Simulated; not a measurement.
# Bi2Pd6Al2, r2SCAN0: a self-consistent calculation at fixed positions

Program: an electronic-structure code (development build), plane waves with its own PAW datasets. The cell is a known structure type with other elements put in, at an estimated volume. It was generated, and needn't be a real material.

## Input

Lengths are in Å, energies in eV and positions fractional. Keys for the starting density, mixing and convergence are left out.

```yaml
crystal:
  lattice:
    - [2.964944, 5.135428, 0.0]
    - [-2.964944, 5.135428, 0.0]
    - [0.0, -3.423619, 4.924916]
  atoms:
    - { symbol: Bi, position: [0.0, 0.0, 0.0] }
    - { symbol: Bi, position: [0.5, 0.5, 0.5] }
    - { symbol: Pd, position: [0.4907, 0.4354, 0.8743] }
    - { symbol: Pd, position: [0.9482, 0.4907, 0.8743] }
    - { symbol: Pd, position: [0.4354, 0.9482, 0.8743] }
    - { symbol: Pd, position: [0.4482, 0.9354, 0.3743] }
    - { symbol: Pd, position: [0.9354, 0.9907, 0.3743] }
    - { symbol: Pd, position: [0.9907, 0.4482, 0.3743] }
    - { symbol: Al, position: [0.2222, 0.2222, 0.6666] }
    - { symbol: Al, position: [0.7222, 0.7222, 0.1666] }
kpoints:
  mp_grid: { grid: [2, 2, 2], shift: [0, 0, 0] }
magnetization:
  spin_polarized: false
scf:
  occupations: { method: fermi_dirac }
hamiltonian:
  pseudopotentials: { kind: paw }
  xc: r2scan0
basis:
  ecutwfc: 500
```

## Result

The hybrid ran on the mesh above. Its free energy and density were then corrected to a 4×4×4 mesh, by adding the change that an r2SCAN run showed between the two meshes.

- Free energy: -67799.7162 eV per cell, -6779.9716 eV per atom (its zero depends on the PAW datasets)
- Valence electrons: 144
- k-points at the start of the run: 4
- Spin: not polarised

Electrons near each atom are the smooth valence density's integral over a sphere (radii in Å: Bi 1.40, Pd 1.40, Al 1.40). The spheres may overlap, only waves up to 11 Å⁻¹ are summed, and the values aren't ionic charges.

| Atom | Electrons |
|---|---|
| Bi 1 | 13.16 |
| Bi 2 | 13.16 |
| Pd 3 | 17.92 |
| Pd 4 | 17.92 |
| Pd 5 | 17.92 |
| Pd 6 | 17.92 |
| Pd 7 | 17.92 |
| Pd 8 | 17.92 |
| Al 9 | 4.96 |
| Al 10 | 4.96 |

Long-wave Fourier components of the smooth valence density, as its integral over the cell times exp(-iG·r), in electrons:

| h k l | d, Å | Re | Im |
|---|---|---|---|
| 0 1 -1 | 4.217 | -3.79 | 17.9 |
| 1 1 0 | 4.217 | -3.79 | -17.9 |
| 1 0 -1 | 4.217 | -3.79 | 17.9 |
| 0 1 1 | 2.999 | 2.84 | -17.6 |
| 1 0 1 | 2.999 | 2.84 | -17.6 |
| 1 1 -2 | 2.999 | 2.84 | 17.6 |
| 1 2 -1 | 2.965 | -7.05 | 0.00 |
| 1 -1 0 | 2.965 | -7.05 | 0.00 |
| 2 1 -1 | 2.965 | -7.05 | 0.00 |
| 1 -1 1 | 2.540 | 9.80 | -9.68 |
| 1 2 0 | 2.540 | 9.80 | -9.68 |
| 1 2 -2 | 2.540 | -9.80 | -9.68 |
| 1 -1 -1 | 2.540 | -9.80 | -9.68 |
| 2 1 -2 | 2.540 | 9.80 | 9.68 |

This state isn't known to be the ground state.
